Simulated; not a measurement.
# InPd, r2SCAN: a self-consistent calculation at fixed positions

Program: an electronic-structure code (development build), plane waves with its own PAW datasets. The cell is a known structure type with other elements put in, at an estimated volume. It was generated, and needn't be a real material.

## Input

Lengths are in Å, energies in eV and positions fractional. Keys for the starting density, mixing and convergence are left out.

```yaml
crystal:
  lattice:
    - [3.25925204, 0.0, 0.0]
    - [0.0, 3.25925204, 0.0]
    - [0.0, 0.0, 3.25925204]
  atoms:
    - { symbol: In, position: [0.5, 0.5, 0.5] }
    - { symbol: Pd, position: [0.0, 0.0, 0.0] }
kpoints:
  mp_grid: { grid: [6, 6, 6], shift: [0.5, 0.5, 0.5] }
magnetization:
  spin_polarized: false
scf:
  occupations: { method: fermi_dirac, width: 0.0688 }
  lower_state_search: "off"
hamiltonian:
  pseudopotentials: { kind: paw }
  xc: r2scan
basis:
  ecutwfc: 500
```

## Result

- Free energy: -12598.7426 eV per cell, -6299.3713 eV per atom (its zero depends on the PAW datasets)
- Energy extrapolated to zero smearing: -12598.7387 eV per cell
- Valence electrons: 31
- k-points at the start of the run: 10
- Spin: not polarised

Electrons near each atom are the smooth valence density's integral over a sphere (radii in Å: In 1.40, Pd 1.40). The spheres may overlap, only waves up to 11 Å⁻¹ are summed, and the values aren't ionic charges.

| Atom | Electrons |
|---|---|
| In 1 | 11.54 |
| Pd 2 | 17.40 |

Long-wave Fourier components of the smooth valence density, as its integral over the cell times exp(-iG·r), in electrons:

| h k l | d, Å | Re | Im |
|---|---|---|---|
| 0 0 1 | 3.259 | 4.36 | 0.00 |
| 0 1 0 | 3.259 | 4.36 | 0.00 |
| 1 0 0 | 3.259 | 4.36 | 0.00 |
| 0 1 1 | 2.305 | 14.7 | 0.00 |
| 0 1 -1 | 2.305 | 14.7 | 0.00 |
| 1 0 1 | 2.305 | 14.7 | 0.00 |
| 1 0 -1 | 2.305 | 14.7 | 0.00 |
| 1 1 0 | 2.305 | 14.7 | 0.00 |
| 1 -1 0 | 2.305 | 14.7 | 0.00 |
| 1 1 1 | 1.882 | 2.37 | 0.00 |
| 1 1 -1 | 1.882 | 2.37 | 0.00 |
| 1 -1 1 | 1.882 | 2.37 | 0.00 |
| 1 -1 -1 | 1.882 | 2.37 | 0.00 |
| 0 0 2 | 1.630 | 8.55 | 0.00 |

This state isn't known to be the ground state.
